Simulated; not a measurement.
# Sr8Ag4, PBE with spin-orbit coupling: a self-consistent calculation at fixed positions

Program: an electronic-structure code (development build), plane waves with its own PAW datasets. The cell is a known structure type with other elements put in, at an estimated volume. It was generated, and needn't be a real material.

## Input

Lengths are in Å, energies in eV and positions fractional. Keys for the starting density, mixing and convergence are left out.

```yaml
crystal:
  lattice:
    - [8.136123, 0.0, 0.0]
    - [0.0, 5.208436, 0.0]
    - [0.0, 0.0, 9.760249]
  atoms:
    - { symbol: Sr, position: [0.982, 0.25, 0.676] }
    - { symbol: Sr, position: [0.518, 0.75, 0.176] }
    - { symbol: Sr, position: [0.482, 0.25, 0.824] }
    - { symbol: Sr, position: [0.018, 0.75, 0.324] }
    - { symbol: Ag, position: [0.248, 0.25, 0.102] }
    - { symbol: Ag, position: [0.252, 0.75, 0.602] }
    - { symbol: Ag, position: [0.748, 0.25, 0.398] }
    - { symbol: Ag, position: [0.752, 0.75, 0.898] }
    - { symbol: Sr, position: [0.847, 0.25, 0.077] }
    - { symbol: Sr, position: [0.653, 0.75, 0.577] }
    - { symbol: Sr, position: [0.347, 0.25, 0.423] }
    - { symbol: Sr, position: [0.153, 0.75, 0.923] }
kpoints:
  mp_grid: { grid: [3, 4, 2], shift: [0.0, 0.5, 0.5] }
magnetization:
  noncollinear: true
  spin_orbit: true
scf:
  occupations: { method: cold, width: 0.0137 }
hamiltonian:
  pseudopotentials: { kind: paw_fr }
  xc: pbe
basis:
  ecutwfc: 420
```

## Result

- Free energy: -58732.3620 eV per cell, -4894.3635 eV per atom (its zero depends on the PAW datasets)
- Energy extrapolated to zero smearing: -58732.3615 eV per cell
- Valence electrons: 156
- k-points at the start of the run: 4
- Spin: spinor wavefunctions, with every site's spin moment under 0.01 μB

Electrons near each atom are the smooth valence density's integral over a sphere (radii in Å: Sr 1.40, Ag 1.40). The spheres may overlap, only waves up to 11 Å⁻¹ are summed, and the values aren't ionic charges.

| Atom | Electrons |
|---|---|
| Sr 1 | 8.00 |
| Sr 2 | 8.00 |
| Sr 3 | 8.00 |
| Sr 4 | 8.00 |
| Ag 5 | 18.04 |
| Ag 6 | 18.04 |
| Ag 7 | 18.04 |
| Ag 8 | 18.04 |
| Sr 9 | 8.05 |
| Sr 10 | 8.05 |
| Sr 11 | 8.05 |
| Sr 12 | 8.05 |

Long-wave Fourier components of the smooth valence density, as its integral over the cell times exp(-iG·r), in electrons:

| h k l | d, Å | Re | Im |
|---|---|---|---|
| 1 0 1 | 6.250 | 2.71 | 0.00 |
| 1 0 -1 | 6.250 | 2.71 | 0.00 |
| 0 0 2 | 4.880 | 17.6 | 0.00 |
| 0 1 1 | 4.595 | -26.4 | 0.00 |
| 0 1 -1 | 4.595 | 26.4 | 0.00 |
| 1 0 2 | 4.185 | -39.2 | 0.00 |
| 1 0 -2 | 4.185 | 39.2 | 0.00 |
| 2 0 0 | 4.068 | -44.9 | 0.00 |
| 1 1 1 | 4.001 | -31.7 | 0.00 |
| 1 1 -1 | 4.001 | -31.7 | 0.00 |
| 1 -1 1 | 4.001 | 31.7 | 0.00 |
| 1 -1 -1 | 4.001 | 31.7 | 0.00 |
| 2 0 1 | 3.755 | 4.58 | 0.00 |
| 2 0 -1 | 3.755 | -4.58 | 0.00 |

This state isn't known to be the ground state.
